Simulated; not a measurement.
# LiBO4SiTe4Pr2Se2, a composed functional: a self-consistent calculation at fixed positions

Program: an electronic-structure code (development build), plane waves with its own PAW datasets. The cell is a stack of two films. It was generated, and needn't be a real material.

## Input

Lengths are in Å, energies in eV and positions fractional. Keys for the starting density, mixing and convergence are left out.

```yaml
crystal:
  lattice:
    - [4.349513, -0.007599, 0.001661]
    - [0.007599, -4.338717, -0.014087]
    - [0.006206, 0.052638, 16.279913]
  atoms:
    - { symbol: Li, position: [0.619168, 0.552071, 0.080398] }
    - { symbol: B, position: [0.614612, 0.037363, 0.189728] }
    - { symbol: O, position: [0.391745, 0.191784, 0.026897] }
    - { symbol: O, position: [0.276905, 0.775791, 0.137984] }
    - { symbol: O, position: [0.854023, 0.904704, 0.023857] }
    - { symbol: O, position: [0.976899, 0.316831, 0.134042] }
    - { symbol: Si, position: [0.119316, 0.058034, 0.078761] }
    - { symbol: Te, position: [0.162233, 0.248635, 0.878468] }
    - { symbol: Te, position: [0.662322, 0.759915, 0.348074] }
    - { symbol: Te, position: [0.149816, 0.270623, 0.343989] }
    - { symbol: Te, position: [0.634963, 0.761767, 0.883443] }
    - { symbol: Pr, position: [0.657262, 0.225572, 0.720369] }
    - { symbol: Pr, position: [0.139975, 0.756879, 0.505063] }
    - { symbol: Se, position: [0.675776, 0.258072, 0.545327] }
    - { symbol: Se, position: [0.153093, 0.77235, 0.681896] }
kpoints:
  mp_grid: { grid: [4, 4, 2], shift: [0.0, 0.5, 0.0] }
magnetization:
  spin_polarized: false
scf:
  occupations: { method: fermi_dirac }
  lower_state_search: standard
hamiltonian:
  pseudopotentials: { kind: paw }
  xc: { exchange: r2scan, correlation: pbe }
basis:
  ecutwfc: 500
```

## Result

- Free energy: -56106.2237 eV per cell, -3740.4149 eV per atom (its zero depends on the PAW datasets)
- Energy extrapolated to zero smearing: -56105.8675 eV per cell
- Valence electrons: 156
- k-points at the start of the run: 16
- Spin: not polarised

Electrons near each atom are the smooth valence density's integral over a sphere (radii in Å: Li 1.40, B 1.15, O 0.95, Si 1.40, Te 1.40, Pr 1.40, Se 1.40). The spheres may overlap, only waves up to 11 Å⁻¹ are summed, and the values aren't ionic charges.

| Atom | Electrons |
|---|---|
| Li 1 | 3.24 |
| B 2 | 1.91 |
| O 3 | 5.81 |
| O 4 | 5.67 |
| O 5 | 5.80 |
| O 6 | 5.77 |
| Si 7 | 7.73 |
| Te 8 | 13.98 |
| Te 9 | 14.02 |
| Te 10 | 14.03 |
| Te 11 | 13.96 |
| Pr 12 | 10.31 |
| Pr 13 | 10.30 |
| Se 14 | 15.16 |
| Se 15 | 15.15 |

Long-wave Fourier components of the smooth valence density, as its integral over the cell times exp(-iG·r), in electrons:

| h k l | d, Å | Re | Im |
|---|---|---|---|
| 0 0 1 | 16.280 | -4.70 | 10.2 |
| 0 0 2 | 8.140 | 6.18 | 10.1 |
| 0 0 3 | 5.427 | 8.00 | -1.62 |
| 1 0 0 | 4.349 | 3.47 | -1.46 |
| 0 1 0 | 4.339 | 9.43 | -2.03 |
| 1 0 1 | 4.203 | -2.85 | -6.77 |
| 1 0 -1 | 4.201 | -1.29 | -1.93 |
| 0 1 -1 | 4.199 | 6.80 | -3.99 |
| 0 1 1 | 4.186 | 5.24 | 1.32 |
| 0 0 4 | 4.070 | -26.0 | -12.0 |
| 0 1 -2 | 3.839 | 2.81 | -2.62 |
| 1 0 2 | 3.837 | -4.94 | 1.73 |
| 1 0 -2 | 3.835 | -0.21 | 11.3 |
| 0 1 2 | 3.818 | 2.18 | -7.42 |

This state isn't known to be the ground state.
